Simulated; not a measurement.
# NaBiCs2Cl6, PBE0: a self-consistent calculation at fixed positions

Program: an electronic-structure code (development build), plane waves with its own PAW datasets. The cell matches entry 4002957 of the Crystallography Open Database, at 1.001 times its volume per atom.

## Input

Lengths are in Å, energies in eV and positions fractional. Keys for the starting density, mixing and convergence are left out.

```yaml
crystal:
  lattice:
    - [0.0, 5.423207, 5.423207]
    - [5.423207, 0.0, 5.423207]
    - [5.423207, 5.423207, 0.0]
  atoms:
    - { symbol: Na, position: [0.0, 0.0, 0.0] }
    - { symbol: Bi, position: [0.5, 0.5, 0.5] }
    - { symbol: Cs, position: [0.25, 0.25, 0.25] }
    - { symbol: Cs, position: [0.75, 0.75, 0.75] }
    - { symbol: Cl, position: [0.7477, 0.2523, 0.2523] }
    - { symbol: Cl, position: [0.2523, 0.7477, 0.2523] }
    - { symbol: Cl, position: [0.2523, 0.7477, 0.7477] }
    - { symbol: Cl, position: [0.7477, 0.2523, 0.7477] }
    - { symbol: Cl, position: [0.2523, 0.2523, 0.7477] }
    - { symbol: Cl, position: [0.7477, 0.7477, 0.2523] }
kpoints:
  mp_grid: { grid: [2, 2, 2], shift: [0, 0, 0] }
magnetization:
  spin_polarized: false
scf:
  occupations: { method: fermi_dirac }
hamiltonian:
  pseudopotentials: { kind: paw }
  xc: pbe0
basis:
  ecutwfc: 420
```

## Result

The hybrid ran on the mesh above. Its free energy and density were then corrected to a 3×3×3 mesh, by adding the change that a PBE run showed between the two meshes.

- Free energy: -31732.1176 eV per cell, -3173.2118 eV per atom (its zero depends on the PAW datasets)
- Valence electrons: 84
- k-points at the start of the run: 3
- Spin: not polarised

Electrons near each atom are the smooth valence density's integral over a sphere (radii in Å: Na 1.40, Bi 1.40, Cs 1.40, Cl 1.28). The spheres may overlap, only waves up to 11 Å⁻¹ are summed, and the values aren't ionic charges.

| Atom | Electrons |
|---|---|
| Na 1 | 8.29 |
| Bi 2 | 12.54 |
| Cs 3 | 6.68 |
| Cs 4 | 6.68 |
| Cl 5 | 6.24 |
| Cl 6 | 6.24 |
| Cl 7 | 6.24 |
| Cl 8 | 6.24 |
| Cl 9 | 6.24 |
| Cl 10 | 6.24 |

Long-wave Fourier components of the smooth valence density, as its integral over the cell times exp(-iG·r), in electrons:

| h k l | d, Å | Re | Im |
|---|---|---|---|
| 0 0 1 | 6.262 | -4.79 | 0.00 |
| 0 1 0 | 6.262 | -4.79 | 0.00 |
| 1 0 0 | 6.262 | -4.79 | 0.00 |
| 1 1 1 | 6.262 | -4.79 | 0.00 |
| 0 1 1 | 5.423 | 18.9 | 0.00 |
| 1 0 1 | 5.423 | 18.9 | 0.00 |
| 1 1 0 | 5.423 | 18.9 | 0.00 |
| 1 1 2 | 3.835 | 16.3 | 0.00 |
| 1 -1 0 | 3.835 | 16.3 | 0.00 |
| 0 1 -1 | 3.835 | 16.3 | 0.00 |
| 1 0 -1 | 3.835 | 16.3 | 0.00 |
| 1 2 1 | 3.835 | 16.3 | 0.00 |
| 2 1 1 | 3.835 | 16.3 | 0.00 |
| 1 2 2 | 3.270 | -1.49 | 0.00 |

This state isn't known to be the ground state.
